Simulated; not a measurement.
# CeN, PBE: a self-consistent calculation at fixed positions

Program: an electronic-structure code (development build), plane waves with its own PAW datasets. The cell matches entry 9008612 of the Crystallography Open Database, at 0.987 times its volume per atom.

## Input

Lengths are in Å, energies in eV and positions fractional. Keys for the starting density, mixing and convergence are left out.

```yaml
crystal:
  lattice:
    - [0.0, 2.494585, 2.494585]
    - [2.494585, 0.0, 2.494585]
    - [2.494585, 2.494585, 0.0]
  atoms:
    - { symbol: Ce, position: [0.0, 0.0, 0.0] }
    - { symbol: "N", position: [0.5, 0.5, 0.5] }
kpoints:
  mp_grid: { grid: [6, 6, 6], shift: [0.0, 0.0, 0.0] }
magnetization:
  spin_polarized: false
scf:
  occupations: { method: fermi_dirac }
  lower_state_search: "off"
hamiltonian:
  pseudopotentials: { kind: paw }
  xc: pbe
basis:
  ecutwfc: 420
```

## Result

- Free energy: -6962.5601 eV per cell, -3481.2801 eV per atom (its zero depends on the PAW datasets)
- Energy extrapolated to zero smearing: -6962.5222 eV per cell
- Valence electrons: 17
- k-points at the start of the run: 16
- Spin: not polarised

Electrons near each atom are the smooth valence density's integral over a sphere (radii in Å: Ce 1.40, N 1.02). The spheres may overlap, only waves up to 11 Å⁻¹ are summed, and the values aren't ionic charges.

| Atom | Electrons |
|---|---|
| Ce 1 | 9.49 |
| N 2 | 4.83 |

Long-wave Fourier components of the smooth valence density, as its integral over the cell times exp(-iG·r), in electrons:

| h k l | d, Å | Re | Im |
|---|---|---|---|
| 0 1 0 | 2.881 | 0.89 | 0.00 |
| 1 0 0 | 2.881 | 0.89 | 0.00 |
| 0 0 1 | 2.881 | 0.89 | 0.00 |
| 1 1 1 | 2.881 | 0.89 | 0.00 |
| 0 1 1 | 2.495 | 6.01 | 0.00 |
| 1 0 1 | 2.495 | 6.01 | 0.00 |
| 1 1 0 | 2.495 | 6.01 | 0.00 |
| 1 -1 0 | 1.764 | 2.19 | 0.00 |
| 1 2 1 | 1.764 | 2.19 | 0.00 |
| 2 1 1 | 1.764 | 2.19 | 0.00 |
| 0 1 -1 | 1.764 | 2.19 | 0.00 |
| 1 0 -1 | 1.764 | 2.19 | 0.00 |
| 1 1 2 | 1.764 | 2.19 | 0.00 |
| 0 2 1 | 1.504 | -1.19 | 0.00 |

This state isn't known to be the ground state.
